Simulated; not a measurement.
# Ba2Ti2O6, PBE +U: a self-consistent calculation at fixed positions

Program: an electronic-structure code (development build), plane waves with its own PAW datasets. The cell matches entry 9016084 of the Crystallography Open Database, at 0.989 times its volume per atom.

## Input

Lengths are in Å, energies in eV and positions fractional. Keys for the starting density, mixing and convergence are left out.

```yaml
crystal:
  lattice:
    - [-3.96870995, 0.0, 0.0]
    - [0.0, -2.82609085, 2.83480705]
    - [0.0, 5.6521817, 5.6696141]
  atoms:
    - { symbol: Ba, position: [0.0, 0.0, 0.0] }
    - { symbol: Ba, position: [0.0, 0.0, 0.5] }
    - { symbol: Ti, position: [0.5, 0.5079, 0.25395] }
    - { symbol: Ti, position: [0.5, 0.5079, 0.75395] }
    - { symbol: O, position: [0.0, 0.4921, 0.24605] }
    - { symbol: O, position: [0.0, 0.4921, 0.74605] }
    - { symbol: O, position: [0.5, 0.99371, 0.251255] }
    - { symbol: O, position: [0.5, 0.99371, 0.751255] }
    - { symbol: O, position: [0.5, 0.50251, 0.496855] }
    - { symbol: O, position: [0.5, 0.50251, 0.996855] }
kpoints:
  mp_grid: { grid: [5, 5, 3], shift: [0.0, 0.0, 0.5] }
magnetization:
  spin_polarized: true
scf:
  occupations: { method: fermi_dirac, width: 0.0225 }
hamiltonian:
  pseudopotentials: { kind: paw }
  xc: pbe
  hubbard:
    projectors: all-electron-ortho-atomic
    sites: [{ species: Ti, l: d, u_eff: 3.99 }]
basis:
  ecutwfc: 420
```

## Result

- Free energy: -20312.1775 eV per cell, -2031.2177 eV per atom (its zero depends on the PAW datasets)
- Energy extrapolated to zero smearing: -20312.1775 eV per cell
- Valence electrons: 80
- k-points at the start of the run: 24
- Spin: collinear, with every site's spin moment under 0.01 μB

Electrons near each atom are the smooth valence density's integral over a sphere (radii in Å: Ba 1.40, Ti 1.40, O 0.95). The spheres may overlap, only waves up to 11 Å⁻¹ are summed, and the values aren't ionic charges.

| Atom | Electrons |
|---|---|
| Ba 1 | 7.46 |
| Ba 2 | 7.46 |
| Ti 3 | 11.66 |
| Ti 4 | 11.66 |
| O 5 | 5.74 |
| O 6 | 5.74 |
| O 7 | 5.73 |
| O 8 | 5.73 |
| O 9 | 5.73 |
| O 10 | 5.73 |

Long-wave Fourier components of the smooth valence density, as its integral over the cell times exp(-iG·r), in electrons:

| h k l | d, Å | Re | Im |
|---|---|---|---|
| 0 0 2 | 4.003 | -16.9 | 0.93 |
| 0 1 0 | 4.003 | -16.9 | 0.93 |
| 1 0 0 | 3.969 | -16.9 | 0.00 |
| 0 1 2 | 2.835 | 10.9 | -0.94 |
| 0 1 -2 | 2.826 | 10.9 | 0.00 |
| 1 0 2 | 2.818 | 10.9 | -1.61 |
| 1 0 -2 | 2.818 | 10.9 | 1.61 |
| 1 1 0 | 2.818 | 10.9 | -1.61 |
| 1 -1 0 | 2.818 | 10.9 | 1.61 |
| 1 1 2 | 2.307 | 14.2 | 2.22 |
| 1 -1 -2 | 2.307 | 14.2 | -2.22 |
| 1 1 -2 | 2.302 | 14.1 | 0.00 |
| 1 -1 2 | 2.302 | 14.1 | 0.00 |
| 0 0 4 | 2.001 | 29.6 | -0.02 |

This state isn't known to be the ground state.
